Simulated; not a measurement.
# B, a composed functional: a self-consistent calculation at fixed positions

Program: an electronic-structure code (development build), plane waves with its own PAW datasets. The system is an isolated atom, molecule or cluster in a periodic box.

## Input

Lengths are in Å, energies in eV and positions fractional. Keys for the starting density, mixing and convergence are left out.

```yaml
crystal:
  lattice:
    - [11.406516, 0.0, 0.0]
    - [0.0, 8.865853, 0.0]
    - [0.0, 0.0, 9.636566]
  atoms:
    - { symbol: B, position: [0.321466, 0.879707, 0.969917] }
kpoints:
  mp_grid: { grid: [1, 1, 1], shift: [0.0, 0.0, 0.0] }
magnetization:
  spin_polarized: false
scf:
  occupations: { method: fermi_dirac }
  lower_state_search: "off"
hamiltonian:
  pseudopotentials: { kind: paw }
  xc: { exchange: { pbe: 0.33, rpbe: 0.67 }, correlation: pbe }
basis:
  ecutwfc: 420
```

## Result

- Free energy: -150.4758 eV per cell, -150.4758 eV per atom (its zero depends on the PAW datasets)
- Energy extrapolated to zero smearing: -150.3406 eV per cell
- Valence electrons: 3
- k-points at the start of the run: 1
- Spin: not polarised

Electrons near each atom are the smooth valence density's integral over a sphere (radii in Å: B 1.15). The spheres may overlap, only waves up to 11 Å⁻¹ are summed, and the values aren't ionic charges.

| Atom | Electrons |
|---|---|
| B 1 | 1.88 |

Long-wave Fourier components of the smooth valence density, as its integral over the cell times exp(-iG·r), in electrons:

| h k l | d, Å | Re | Im |
|---|---|---|---|
| 1 0 0 | 11.406 | -1.21 | -2.51 |
| 0 0 1 | 9.637 | 2.66 | 0.51 |
| 0 1 0 | 8.866 | 1.93 | 1.82 |
| 1 0 1 | 7.361 | -0.65 | -2.43 |
| 1 0 -1 | 7.361 | -1.50 | -2.02 |
| 1 1 0 | 7.000 | 0.75 | -2.35 |
| 1 -1 0 | 7.000 | -2.31 | -0.88 |
| 0 1 1 | 6.525 | 1.41 | 1.95 |
| 0 1 -1 | 6.525 | 2.03 | 1.29 |
| 2 0 0 | 5.703 | -1.40 | 1.76 |
| 1 1 1 | 5.663 | 1.07 | -1.97 |
| 1 1 -1 | 5.663 | 0.26 | -2.22 |
| 1 -1 1 | 5.663 | -1.90 | -1.18 |
| 1 -1 -1 | 5.663 | -2.20 | -0.39 |

This state isn't known to be the ground state.
